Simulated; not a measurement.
# Os2Si2La, a composed functional: a self-consistent calculation at fixed positions

Program: an electronic-structure code (development build), plane waves with its own PAW datasets. The cell is a slab in vacuum. It was generated, and needn't be a real material.

## Input

Lengths are in Å, energies in eV and positions fractional. Keys for the starting density, mixing and convergence are left out.

```yaml
crystal:
  lattice:
    - [4.139197, 0.0, 0.0]
    - [2.065918, -5.373112, 0.0]
    - [0.0, 0.0, 20.48291839]
  atoms:
    - { symbol: Os, position: [0.605489, 0.776797, 0.58502007] }
    - { symbol: Os, position: [0.189528, 0.619909, 0.48315271] }
    - { symbol: Si, position: [0.370932, 0.274998, 0.41497993] }
    - { symbol: Si, position: [0.587074, 0.840886, 0.46150381] }
    - { symbol: La, position: [0.90566, 0.207097, 0.53012049] }
kpoints:
  mp_grid: { grid: [5, 4, 1], shift: [0.5, 0.0, 0.0] }
magnetization:
  spin_polarized: false
scf:
  occupations: { method: fermi_dirac }
  lower_state_search: "off"
hamiltonian:
  pseudopotentials: { kind: paw }
  xc: { exchange: { rpw86: 0.8, pbe: 0.2 }, correlation: vwn5 }
efield:
  axis: 3
  dipole_correction: true
basis:
  ecutwfc: 420
```

## Result

- Free energy: -30746.8386 eV per cell, -6149.3677 eV per atom (its zero depends on the PAW datasets)
- Energy extrapolated to zero smearing: -30746.7206 eV per cell
- Valence electrons: 51
- k-points at the start of the run: 11
- Spin: not polarised

Electrons near each atom are the smooth valence density's integral over a sphere (radii in Å: Os 1.40, Si 1.40, La 1.40). The spheres may overlap, only waves up to 11 Å⁻¹ are summed, and the values aren't ionic charges.

| Atom | Electrons |
|---|---|
| Os 1 | 14.53 |
| Os 2 | 14.89 |
| Si 3 | 3.30 |
| Si 4 | 3.59 |
| La 5 | 8.24 |

Long-wave Fourier components of the smooth valence density, as its integral over the cell times exp(-iG·r), in electrons:

| h k l | d, Å | Re | Im |
|---|---|---|---|
| 0 0 1 | 20.483 | -46.9 | 5.45 |
| 0 0 2 | 10.242 | 36.2 | -8.92 |
| 0 0 3 | 6.828 | -22.7 | 9.27 |
| 0 1 0 | 5.373 | -4.44 | 14.5 |
| 0 1 1 | 5.197 | -0.37 | -10.6 |
| 0 1 -1 | 5.197 | 9.74 | -15.4 |
| 0 0 4 | 5.121 | 10.5 | -6.51 |
| 0 1 2 | 4.758 | 2.44 | 4.64 |
| 0 1 -2 | 4.758 | -13.1 | 13.2 |
| 0 1 3 | 4.222 | -0.85 | 1.57 |
| 0 1 -3 | 4.222 | 12.9 | -8.90 |
| 0 0 5 | 4.097 | -2.28 | 1.71 |
| 1 0 0 | 3.864 | -2.84 | -0.84 |
| 1 1 0 | 3.862 | -2.70 | -0.04 |

This state isn't known to be the ground state.
